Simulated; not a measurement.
# Si8La6, r2SCAN: a self-consistent calculation at fixed positions

Program: an electronic-structure code (development build), plane waves with its own PAW datasets. The cell is a known structure type with other elements put in, then strained and with its atoms displaced. It was generated, and needn't be a real material.

## Input

Lengths are in Å, energies in eV and positions fractional. Keys for the starting density, mixing and convergence are left out.

```yaml
crystal:
  lattice:
    - [-3.998479, 4.002146, 3.984949]
    - [3.975032, -4.03613, 3.995486]
    - [4.011511, 4.049161, -4.018932]
  atoms:
    - { symbol: Si, position: [0.161105, 0.15652, 0.152327] }
    - { symbol: Si, position: [0.838991, 0.490792, 0.004715] }
    - { symbol: Si, position: [0.497778, 0.0085, 0.35492] }
    - { symbol: Si, position: [0.99138, 0.838989, 0.488057] }
    - { symbol: Si, position: [0.317567, 0.500323, 0.985266] }
    - { symbol: Si, position: [0.677703, 0.662749, 0.658613] }
    - { symbol: Si, position: [0.997226, 0.341524, 0.499674] }
    - { symbol: Si, position: [0.509731, 0.001775, 0.827306] }
    - { symbol: La, position: [0.248589, 0.625417, 0.376747] }
    - { symbol: La, position: [0.37024, 0.232639, 0.597941] }
    - { symbol: La, position: [0.726739, 0.873677, 0.11808] }
    - { symbol: La, position: [0.141974, 0.753987, 0.879] }
    - { symbol: La, position: [0.642691, 0.380453, 0.25161] }
    - { symbol: La, position: [0.892653, 0.135874, 0.766305] }
kpoints:
  mp_grid: { grid: [3, 3, 3], shift: [0.5, 0.5, 0.5] }
magnetization:
  spin_polarized: false
scf:
  occupations: { method: methfessel_paxton, width: 0.0121 }
  lower_state_search: "off"
hamiltonian:
  pseudopotentials: { kind: paw }
  xc: r2scan
basis:
  ecutwfc: 500
```

## Result

- Free energy: -42692.9800 eV per cell, -3049.4986 eV per atom (its zero depends on the PAW datasets)
- Energy extrapolated to zero smearing: -42692.9800 eV per cell
- Valence electrons: 98
- k-points at the start of the run: 14
- Spin: not polarised

Electrons near each atom are the smooth valence density's integral over a sphere (radii in Å: Si 1.40, La 1.40). The spheres may overlap, only waves up to 11 Å⁻¹ are summed, and the values aren't ionic charges.

| Atom | Electrons |
|---|---|
| Si 1 | 3.59 |
| Si 2 | 3.57 |
| Si 3 | 3.70 |
| Si 4 | 3.59 |
| Si 5 | 3.64 |
| Si 6 | 3.51 |
| Si 7 | 3.62 |
| Si 8 | 3.64 |
| La 9 | 8.71 |
| La 10 | 8.74 |
| La 11 | 8.67 |
| La 12 | 8.72 |
| La 13 | 8.72 |
| La 14 | 8.79 |

Long-wave Fourier components of the smooth valence density, as its integral over the cell times exp(-iG·r), in electrons:

| h k l | d, Å | Re | Im |
|---|---|---|---|
| 0 1 -1 | 5.692 | 0.33 | -0.23 |
| 0 0 1 | 5.679 | -0.16 | -0.63 |
| 1 0 -1 | 5.662 | -0.18 | -0.14 |
| 1 -1 0 | 5.661 | -2.59 | 0.65 |
| 1 0 0 | 5.644 | 0.32 | -0.61 |
| 0 1 0 | 5.629 | 0.52 | -0.37 |
| 1 -1 1 | 4.026 | -1.67 | 2.83 |
| 1 -1 -1 | 3.993 | 0.17 | 2.32 |
| 1 1 -1 | 3.990 | 0.99 | -1.39 |
| 0 1 -2 | 3.294 | 5.34 | 9.61 |
| 1 1 -2 | 3.280 | -5.54 | -10.5 |
| 1 -2 1 | 3.280 | -5.06 | -9.89 |
| 1 0 -2 | 3.279 | -6.95 | -12.5 |
| 1 0 1 | 3.269 | 6.14 | 11.4 |

This state isn't known to be the ground state.
